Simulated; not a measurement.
# B2Cl5I, r2SCAN with spin-orbit coupling: a self-consistent calculation at fixed positions

Program: an electronic-structure code (development build), plane waves with its own PAW datasets. The cell is a crystal's, with a point defect. It was generated, and needn't be a real material.

## Input

Lengths are in Å, energies in eV and positions fractional. Keys for the starting density, mixing and convergence are left out.

```yaml
crystal:
  lattice:
    - [6.424384, -0.009683, 0.021691]
    - [-3.220577, 5.51748, -0.027972]
    - [0.023327, -0.021267, 6.940899]
  atoms:
    - { symbol: B, position: [0.325677, 0.655999, 0.253793] }
    - { symbol: B, position: [0.664864, 0.328267, 0.752016] }
    - { symbol: Cl, position: [0.336346, 0.002573, 0.258277] }
    - { symbol: Cl, position: [0.330798, 0.341186, 0.752449] }
    - { symbol: Cl, position: [0.007429, 0.333234, 0.247002] }
    - { symbol: Cl, position: [0.677303, 0.003799, 0.753304] }
    - { symbol: I, position: [0.660565, 0.658225, 0.255619] }
    - { symbol: Cl, position: [0.999804, 0.672845, 0.745683] }
kpoints:
  mp_grid: { grid: [3, 3, 3], shift: [0.0, 0.5, 0.5] }
magnetization:
  noncollinear: true
  spin_orbit: true
scf:
  occupations: { method: fermi_dirac }
hamiltonian:
  pseudopotentials: { kind: paw_fr }
  xc: r2scan
basis:
  ecutwfc: 500
```

## Result

- Free energy: -13246.5385 eV per cell, -1655.8173 eV per atom (its zero depends on the PAW datasets)
- Energy extrapolated to zero smearing: -13246.5385 eV per cell
- Valence electrons: 58
- k-points at the start of the run: 14
- Spin: spinor wavefunctions, with every site's spin moment under 0.01 μB

Electrons near each atom are the smooth valence density's integral over a sphere (radii in Å: B 1.15, Cl 1.28, I 1.40). The spheres may overlap, only waves up to 11 Å⁻¹ are summed, and the values aren't ionic charges.

| Atom | Electrons |
|---|---|
| B 1 | 2.33 |
| B 2 | 2.02 |
| Cl 3 | 6.09 |
| Cl 4 | 6.04 |
| Cl 5 | 6.13 |
| Cl 6 | 6.06 |
| I 7 | 15.10 |
| Cl 8 | 6.05 |

Long-wave Fourier components of the smooth valence density, as its integral over the cell times exp(-iG·r), in electrons:

| h k l | d, Å | Re | Im |
|---|---|---|---|
| 0 0 1 | 6.941 | -0.71 | -9.07 |
| 1 -1 0 | 5.558 | 7.10 | 0.43 |
| 1 0 0 | 5.543 | -6.46 | 6.83 |
| 0 1 0 | 5.513 | -7.01 | 6.92 |
| 1 -1 1 | 4.357 | 2.39 | -7.27 |
| 1 0 1 | 4.337 | 3.45 | 4.72 |
| 0 1 -1 | 4.330 | -9.14 | -5.30 |
| 1 0 -1 | 4.326 | -2.93 | -4.91 |
| 1 -1 -1 | 4.320 | -2.89 | 8.19 |
| 0 1 1 | 4.304 | 9.27 | 3.90 |
| 0 0 2 | 3.470 | -34.4 | 1.24 |
| 2 -1 0 | 3.212 | -12.3 | 5.97 |
| 1 -2 0 | 3.194 | -13.7 | -6.10 |
| 1 1 0 | 3.186 | -11.3 | -5.86 |

This state isn't known to be the ground state.
